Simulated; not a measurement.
# CaAl2Sb2, HSE06: a self-consistent calculation at fixed positions

Program: an electronic-structure code (development build), plane waves with its own PAW datasets. The cell is a known structure type with other elements put in, at an estimated volume. It was generated, and needn't be a real material.

## Input

Lengths are in Å, energies in eV and positions fractional. Keys for the starting density, mixing and convergence are left out.

```yaml
crystal:
  lattice:
    - [4.498683, 0.0, 0.0]
    - [-2.249341, 3.895978, 0.0]
    - [0.0, 0.0, 7.731434]
  atoms:
    - { symbol: Ca, position: [0.0, 0.0, 0.0] }
    - { symbol: Al, position: [0.3333, 0.6667, 0.6293] }
    - { symbol: Al, position: [0.6667, 0.3333, 0.3707] }
    - { symbol: Sb, position: [0.3333, 0.6667, 0.26217] }
    - { symbol: Sb, position: [0.6667, 0.3333, 0.73783] }
kpoints:
  mp_grid: { grid: [3, 3, 1], shift: [0, 0, 0] }
magnetization:
  spin_polarized: false
scf:
  occupations: { method: fermi_dirac }
hamiltonian:
  pseudopotentials: { kind: paw }
  xc: hse06
basis:
  ecutwfc: 420
```

## Result

The hybrid ran on the mesh above. Its free energy and density were then corrected to a 5×5×3 mesh, by adding the change that a PBE run showed between the two meshes.

- Free energy: -15872.1529 eV per cell, -3174.4306 eV per atom (its zero depends on the PAW datasets)
- Valence electrons: 46
- k-points at the start of the run: 4
- Spin: not polarised

Electrons near each atom are the smooth valence density's integral over a sphere (radii in Å: Ca 1.40, Al 1.40, Sb 1.40). The spheres may overlap, only waves up to 11 Å⁻¹ are summed, and the values aren't ionic charges.

| Atom | Electrons |
|---|---|
| Ca 1 | 8.34 |
| Al 2 | 1.97 |
| Al 3 | 1.97 |
| Sb 4 | 13.26 |
| Sb 5 | 13.26 |

Long-wave Fourier components of the smooth valence density, as its integral over the cell times exp(-iG·r), in electrons:

| h k l | d, Å | Re | Im |
|---|---|---|---|
| 0 0 1 | 7.731 | 3.53 | 0.00 |
| 0 1 0 | 3.896 | -5.12 | 0.00 |
| 1 0 0 | 3.896 | -5.12 | 0.00 |
| 1 -1 0 | 3.896 | -5.13 | 0.00 |
| 0 0 2 | 3.866 | -14.6 | 0.00 |
| 0 1 1 | 3.479 | 23.7 | 0.00 |
| 0 1 -1 | 3.479 | -8.74 | 0.00 |
| 1 0 1 | 3.479 | -8.74 | 0.00 |
| 1 0 -1 | 3.479 | 23.7 | 0.00 |
| 1 -1 1 | 3.479 | 23.7 | 0.00 |
| 1 -1 -1 | 3.479 | -8.72 | 0.00 |
| 0 1 2 | 2.744 | 11.6 | 0.00 |
| 0 1 -2 | 2.744 | 15.0 | 0.00 |
| 1 0 2 | 2.744 | 15.0 | 0.00 |

This state isn't known to be the ground state.
